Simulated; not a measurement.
# Se6NaSnCs2, PBE: a self-consistent calculation at fixed positions

Program: an electronic-structure code (development build), plane waves with its own PAW datasets. The cell is a known structure type with other elements put in, at an estimated volume. It was generated, and needn't be a real material.

## Input

Lengths are in Å, energies in eV and positions fractional. Keys for the starting density, mixing and convergence are left out.

```yaml
crystal:
  lattice:
    - [0.0, 5.194197, 5.194197]
    - [5.194197, 0.0, 5.194197]
    - [5.194197, 5.194197, 0.0]
  atoms:
    - { symbol: Se, position: [0.76, 0.24, 0.24] }
    - { symbol: Se, position: [0.24, 0.76, 0.24] }
    - { symbol: Se, position: [0.24, 0.76, 0.76] }
    - { symbol: Se, position: [0.76, 0.24, 0.76] }
    - { symbol: Se, position: [0.24, 0.24, 0.76] }
    - { symbol: Se, position: [0.76, 0.76, 0.24] }
    - { symbol: Na, position: [0.5, 0.5, 0.5] }
    - { symbol: Sn, position: [0.0, 0.0, 0.0] }
    - { symbol: Cs, position: [0.25, 0.25, 0.25] }
    - { symbol: Cs, position: [0.75, 0.75, 0.75] }
kpoints:
  mp_grid: { grid: [3, 3, 3], shift: [0.0, 0.0, 0.0] }
magnetization:
  spin_polarized: false
scf:
  occupations: { method: fermi_dirac }
  lower_state_search: "off"
hamiltonian:
  pseudopotentials: { kind: paw }
  xc: pbe
basis:
  ecutwfc: 420
```

## Result

- Free energy: -51668.8755 eV per cell, -5166.8876 eV per atom (its zero depends on the PAW datasets)
- Energy extrapolated to zero smearing: -51668.7108 eV per cell
- Valence electrons: 137
- k-points at the start of the run: 4
- Spin: not polarised

Electrons near each atom are the smooth valence density's integral over a sphere (radii in Å: Se 1.40, Na 1.40, Sn 1.40, Cs 1.40). The spheres may overlap, only waves up to 11 Å⁻¹ are summed, and the values aren't ionic charges.

| Atom | Electrons |
|---|---|
| Se 1 | 14.89 |
| Se 2 | 14.89 |
| Se 3 | 14.89 |
| Se 4 | 14.89 |
| Se 5 | 14.89 |
| Se 6 | 14.89 |
| Na 7 | 8.55 |
| Sn 8 | 12.66 |
| Cs 9 | 6.68 |
| Cs 10 | 6.68 |

Long-wave Fourier components of the smooth valence density, as its integral over the cell times exp(-iG·r), in electrons:

| h k l | d, Å | Re | Im |
|---|---|---|---|
| 0 0 1 | 5.998 | 9.12 | 0.00 |
| 0 1 0 | 5.998 | 9.12 | 0.00 |
| 1 0 0 | 5.998 | 9.12 | 0.00 |
| 1 1 1 | 5.998 | 9.12 | 0.00 |
| 0 1 1 | 5.194 | 35.0 | 0.00 |
| 1 0 1 | 5.194 | 35.0 | 0.00 |
| 1 1 0 | 5.194 | 35.0 | 0.00 |
| 0 1 -1 | 3.673 | 0.88 | 0.00 |
| 1 0 -1 | 3.673 | 0.88 | 0.00 |
| 1 1 2 | 3.673 | 0.88 | 0.00 |
| 1 2 1 | 3.673 | 0.88 | 0.00 |
| 1 -1 0 | 3.673 | 0.88 | 0.00 |
| 2 1 1 | 3.673 | 0.88 | 0.00 |
| 0 1 2 | 3.132 | 0.27 | 0.00 |

This state isn't known to be the ground state.
